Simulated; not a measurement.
# Br2CH2, PBE with spin-orbit coupling: a self-consistent calculation at fixed positions

Program: an electronic-structure code (development build), plane waves with its own PAW datasets. The cell is a known structure type with other elements put in, at an estimated volume. It was generated, and needn't be a real material.

## Input

Lengths are in Å, energies in eV and positions fractional. Keys for the starting density, mixing and convergence are left out.

```yaml
crystal:
  lattice:
    - [-3.387795, 0.0, 2.191575]
    - [3.387795, 0.0, 2.191575]
    - [0.0, 6.005324, 2.191575]
  atoms:
    - { symbol: Br, position: [0.10695, 0.10695, 0.27046] }
    - { symbol: Br, position: [0.37741, 0.37741, 0.72954] }
    - { symbol: C, position: [0.99674, 0.99674, 0.0] }
    - { symbol: H, position: [0.76458, 0.98842, 0.0] }
    - { symbol: H, position: [0.98842, 0.76458, 0.0] }
kpoints:
  mp_grid: { grid: [5, 5, 3], shift: [0.5, 0.5, 0.0] }
magnetization:
  noncollinear: true
  spin_orbit: true
scf:
  occupations: { method: fermi_dirac }
hamiltonian:
  pseudopotentials: { kind: paw_fr }
  xc: pbe
basis:
  ecutwfc: 420
```

## Result

- Free energy: -5848.7664 eV per cell, -1169.7533 eV per atom (its zero depends on the PAW datasets)
- Energy extrapolated to zero smearing: -5848.7664 eV per cell
- Valence electrons: 20
- k-points at the start of the run: 24
- Spin: spinor wavefunctions, with every site's spin moment under 0.01 μB

Electrons near each atom are the smooth valence density's integral over a sphere (radii in Å: Br 1.40, C 1.06, H 0.66). The spheres may overlap, only waves up to 11 Å⁻¹ are summed, and the values aren't ionic charges.

| Atom | Electrons |
|---|---|
| Br 1 | 6.16 |
| Br 2 | 6.16 |
| C 3 | 4.59 |
| H 4 | 1.13 |
| H 5 | 1.13 |

Long-wave Fourier components of the smooth valence density, as its integral over the cell times exp(-iG·r), in electrons:

| h k l | d, Å | Re | Im |
|---|---|---|---|
| 0 0 1 | 6.005 | 3.72 | 0.00 |
| 0 1 0 | 3.519 | 3.65 | -3.93 |
| 0 1 1 | 3.519 | 3.65 | -3.93 |
| 1 0 0 | 3.519 | 3.65 | -3.93 |
| 1 0 1 | 3.519 | 3.65 | -3.93 |
| 1 -1 0 | 3.388 | 9.54 | 0.00 |
| 0 0 2 | 3.003 | -2.04 | 0.00 |
| 1 -1 1 | 2.951 | 1.93 | 0.00 |
| 1 -1 -1 | 2.951 | 1.93 | 0.00 |
| 0 1 2 | 2.709 | 2.49 | 4.56 |
| 0 1 -1 | 2.709 | 2.49 | 4.57 |
| 1 0 2 | 2.709 | 2.49 | 4.56 |
| 1 0 -1 | 2.709 | 2.49 | 4.57 |
| 1 -1 2 | 2.247 | -0.75 | 0.00 |

This state isn't known to be the ground state.
